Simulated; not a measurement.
# Ge2Te2Zr2Pd6Sc2, PBE: a self-consistent calculation at fixed positions

Program: an electronic-structure code (development build), plane waves with its own PAW datasets. The cell is a stack of two films. It was generated, and needn't be a real material.

## Input

Lengths are in Å, energies in eV and positions fractional. Keys for the starting density, mixing and convergence are left out.

```yaml
crystal:
  lattice:
    - [3.886815, -0.020522, -0.002529]
    - [0.020522, -4.016603, -0.020844]
    - [-0.011102, 0.091493, 17.533922]
  atoms:
    - { symbol: Ge, position: [0.275985, 0.824917, 0.436654] }
    - { symbol: Ge, position: [0.719112, 0.329547, 0.432334] }
    - { symbol: Te, position: [0.657456, 0.860669, 0.259039] }
    - { symbol: Te, position: [0.21523, 0.435689, 0.129393] }
    - { symbol: Zr, position: [0.743339, 0.819711, 0.051942] }
    - { symbol: Zr, position: [0.213495, 0.272129, 0.30308] }
    - { symbol: Pd, position: [0.982908, 0.972996, 0.564211] }
    - { symbol: Pd, position: [0.014638, 0.985922, 0.811453] }
    - { symbol: Pd, position: [0.529396, 0.978242, 0.686145] }
    - { symbol: Pd, position: [0.555419, 0.935649, 0.921155] }
    - { symbol: Pd, position: [0.48364, 0.533356, 0.581002] }
    - { symbol: Pd, position: [0.492001, 0.448286, 0.800458] }
    - { symbol: Sc, position: [0.050225, 0.479223, 0.695888] }
    - { symbol: Sc, position: [0.945786, 0.489107, 0.927125] }
kpoints:
  mp_grid: { grid: [5, 5, 1], shift: [0.5, 0.5, 0.0] }
magnetization:
  spin_polarized: false
scf:
  occupations: { method: fermi_dirac }
  lower_state_search: "off"
hamiltonian:
  pseudopotentials: { kind: paw }
  xc: pbe
basis:
  ecutwfc: 420
```

## Result

- Free energy: -77031.7608 eV per cell, -5502.2686 eV per atom (its zero depends on the PAW datasets)
- Energy extrapolated to zero smearing: -77031.6226 eV per cell
- Valence electrons: 214
- k-points at the start of the run: 13
- Spin: not polarised

Electrons near each atom are the smooth valence density's integral over a sphere (radii in Å: Ge 1.40, Te 1.40, Zr 1.40, Pd 1.40, Sc 1.40). The spheres may overlap, only waves up to 11 Å⁻¹ are summed, and the values aren't ionic charges.

| Atom | Electrons |
|---|---|
| Ge 1 | 12.85 |
| Ge 2 | 12.82 |
| Te 3 | 14.35 |
| Te 4 | 14.21 |
| Zr 5 | 10.14 |
| Zr 6 | 10.15 |
| Pd 7 | 17.26 |
| Pd 8 | 17.40 |
| Pd 9 | 17.40 |
| Pd 10 | 17.58 |
| Pd 11 | 17.31 |
| Pd 12 | 17.42 |
| Sc 13 | 9.75 |
| Sc 14 | 9.84 |

Long-wave Fourier components of the smooth valence density, as its integral over the cell times exp(-iG·r), in electrons:

| h k l | d, Å | Re | Im |
|---|---|---|---|
| 0 0 1 | 17.533 | -13.0 | 35.7 |
| 0 0 2 | 8.767 | -6.85 | 5.25 |
| 0 0 3 | 5.844 | -10.7 | 7.87 |
| 0 0 4 | 4.383 | -6.96 | -6.86 |
| 0 1 0 | 4.016 | 10.7 | 11.7 |
| 0 1 -1 | 3.924 | -0.11 | -4.02 |
| 0 1 1 | 3.906 | -4.26 | 11.3 |
| 1 0 0 | 3.887 | -18.4 | 4.06 |
| 1 0 -1 | 3.796 | 7.23 | 12.7 |
| 1 0 1 | 3.794 | -1.42 | 1.26 |
| 0 1 -2 | 3.666 | -7.42 | -0.08 |
| 0 1 2 | 3.637 | 4.15 | 21.7 |
| 1 0 -2 | 3.555 | 13.7 | 9.29 |
| 1 0 2 | 3.551 | -1.47 | 6.40 |

This state isn't known to be the ground state.
